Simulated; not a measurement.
# K2Cl6Al2, r2SCAN: a self-consistent calculation at fixed positions

Program: an electronic-structure code (development build), plane waves with its own PAW datasets. The cell is a known structure type with other elements put in, at an estimated volume. It was generated, and needn't be a real material.

## Input

Lengths are in Å, energies in eV and positions fractional. Keys for the starting density, mixing and convergence are left out.

```yaml
crystal:
  lattice:
    - [6.867543, 0.0, 0.0]
    - [-3.433772, 5.94747, 0.0]
    - [0.0, 0.0, 5.831734]
  atoms:
    - { symbol: K, position: [0.3333, 0.6667, 0.75] }
    - { symbol: K, position: [0.6666, 0.3333, 0.25] }
    - { symbol: Cl, position: [0.1566, 0.8434, 0.25] }
    - { symbol: Cl, position: [0.3132, 0.1566, 0.75] }
    - { symbol: Cl, position: [0.1566, 0.3132, 0.25] }
    - { symbol: Cl, position: [0.8434, 0.1566, 0.75] }
    - { symbol: Cl, position: [0.6868, 0.8434, 0.25] }
    - { symbol: Cl, position: [0.8434, 0.6868, 0.75] }
    - { symbol: Al, position: [0.0, 0.0, 0.0] }
    - { symbol: Al, position: [0.0, 0.0, 0.5] }
kpoints:
  mp_grid: { grid: [3, 3, 3], shift: [0.0, 0.0, 0.0] }
magnetization:
  spin_polarized: false
scf:
  occupations: { method: methfessel_paxton, width: 0.0206 }
  lower_state_search: "off"
hamiltonian:
  pseudopotentials: { kind: paw }
  xc: r2scan
basis:
  ecutwfc: 500
```

## Result

- Free energy: -10680.7634 eV per cell, -1068.0763 eV per atom (its zero depends on the PAW datasets)
- Energy extrapolated to zero smearing: -10680.7633 eV per cell
- Valence electrons: 66
- k-points at the start of the run: 8
- Spin: not polarised

Electrons near each atom are the smooth valence density's integral over a sphere (radii in Å: K 1.40, Cl 1.28, Al 1.40). The spheres may overlap, only waves up to 11 Å⁻¹ are summed, and the values aren't ionic charges.

| Atom | Electrons |
|---|---|
| K 1 | 7.80 |
| K 2 | 7.80 |
| Cl 3 | 6.33 |
| Cl 4 | 6.33 |
| Cl 5 | 6.33 |
| Cl 6 | 6.33 |
| Cl 7 | 6.33 |
| Cl 8 | 6.33 |
| Al 9 | 2.49 |
| Al 10 | 2.49 |

Long-wave Fourier components of the smooth valence density, as its integral over the cell times exp(-iG·r), in electrons:

| h k l | d, Å | Re | Im |
|---|---|---|---|
| 0 1 0 | 5.947 | 4.90 | 0.00 |
| 1 0 0 | 5.947 | 4.89 | 0.00 |
| 1 -1 0 | 5.947 | 4.89 | 0.00 |
| 0 1 1 | 4.164 | -3.62 | 0.00 |
| 0 1 -1 | 4.164 | 3.62 | 0.00 |
| 1 0 1 | 4.164 | 3.62 | 0.00 |
| 1 0 -1 | 4.164 | -3.62 | 0.00 |
| 1 -1 1 | 4.164 | -3.62 | 0.00 |
| 1 -1 -1 | 4.164 | 3.62 | 0.00 |
| 1 1 0 | 3.434 | 4.69 | 0.00 |
| 1 -2 0 | 3.434 | 4.69 | 0.00 |
| 2 -1 0 | 3.434 | 4.69 | 0.01 |
| 0 2 0 | 2.974 | -14.3 | 0.00 |
| 2 0 0 | 2.974 | -14.3 | 0.00 |

This state isn't known to be the ground state.
